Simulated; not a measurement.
# Ho3Al9, PBE: a self-consistent calculation at fixed positions

Program: an electronic-structure code (development build), plane waves with its own PAW datasets. The cell is strained, with displaced atoms. It was generated, and needn't be a real material.

## Input

Lengths are in Å, energies in eV and positions fractional. Keys for the starting density, mixing and convergence are left out.

```yaml
crystal:
  lattice:
    - [6.041255, -0.022082, -0.009362]
    - [-3.039751, 5.259064, -0.003115]
    - [0.002069, -3.508948, 6.950621]
  atoms:
    - { symbol: Ho, position: [0.993751, 0.984112, 0.985434] }
    - { symbol: Al, position: [0.503402, 0.012335, 0.990917] }
    - { symbol: Al, position: [0.970498, 0.473118, 0.994512] }
    - { symbol: Al, position: [0.494811, 0.499242, 0.000969] }
    - { symbol: Ho, position: [0.219122, 0.443132, 0.662308] }
    - { symbol: Ho, position: [0.804936, 0.580377, 0.343235] }
    - { symbol: Al, position: [0.299085, 0.57925, 0.333922] }
    - { symbol: Al, position: [0.755123, 0.061466, 0.347694] }
    - { symbol: Al, position: [0.274265, 0.02177, 0.321332] }
    - { symbol: Al, position: [0.229255, 0.948785, 0.652763] }
    - { symbol: Al, position: [0.708878, 0.397242, 0.668039] }
    - { symbol: Al, position: [0.706643, 0.961447, 0.676575] }
kpoints:
  mp_grid: { grid: [4, 4, 3], shift: [0.0, 0.0, 0.5] }
magnetization:
  spin_polarized: false
scf:
  occupations: { method: fermi_dirac }
  lower_state_search: "off"
hamiltonian:
  pseudopotentials: { kind: paw }
  xc: pbe
basis:
  ecutwfc: 420
```

## Result

- Free energy: -38792.7719 eV per cell, -3232.7310 eV per atom (its zero depends on the PAW datasets)
- Energy extrapolated to zero smearing: -38791.8034 eV per cell
- Valence electrons: 90
- k-points at the start of the run: 26
- Spin: not polarised

Electrons near each atom are the smooth valence density's integral over a sphere (radii in Å: Ho 1.40, Al 1.40). The spheres may overlap, only waves up to 11 Å⁻¹ are summed, and the values aren't ionic charges.

| Atom | Electrons |
|---|---|
| Ho 1 | 19.15 |
| Al 2 | 2.13 |
| Al 3 | 2.19 |
| Al 4 | 2.09 |
| Ho 5 | 19.17 |
| Ho 6 | 19.20 |
| Al 7 | 2.14 |
| Al 8 | 2.15 |
| Al 9 | 2.14 |
| Al 10 | 2.21 |
| Al 11 | 2.21 |
| Al 12 | 2.24 |

Long-wave Fourier components of the smooth valence density, as its integral over the cell times exp(-iG·r), in electrons:

| h k l | d, Å | Re | Im |
|---|---|---|---|
| 0 0 1 | 6.945 | -1.61 | 2.32 |
| 1 -1 0 | 5.095 | 19.5 | -1.15 |
| 0 1 -1 | 5.093 | 18.7 | -0.67 |
| 1 0 0 | 5.058 | 23.8 | 0.29 |
| 1 -1 1 | 4.688 | -12.7 | 0.80 |
| 0 1 0 | 4.681 | -12.2 | 3.52 |
| 1 0 -1 | 4.674 | -13.8 | 1.29 |
| 0 1 -2 | 3.703 | 36.8 | -2.41 |
| 1 -1 -1 | 3.701 | 36.5 | -1.91 |
| 1 0 1 | 3.679 | 33.3 | 0.27 |
| 0 0 2 | 3.473 | 2.20 | 3.33 |
| 1 0 -2 | 3.263 | 34.7 | -2.78 |
| 1 -1 2 | 3.263 | 36.2 | 0.76 |
| 0 1 1 | 3.259 | 36.6 | 0.45 |

This state isn't known to be the ground state.
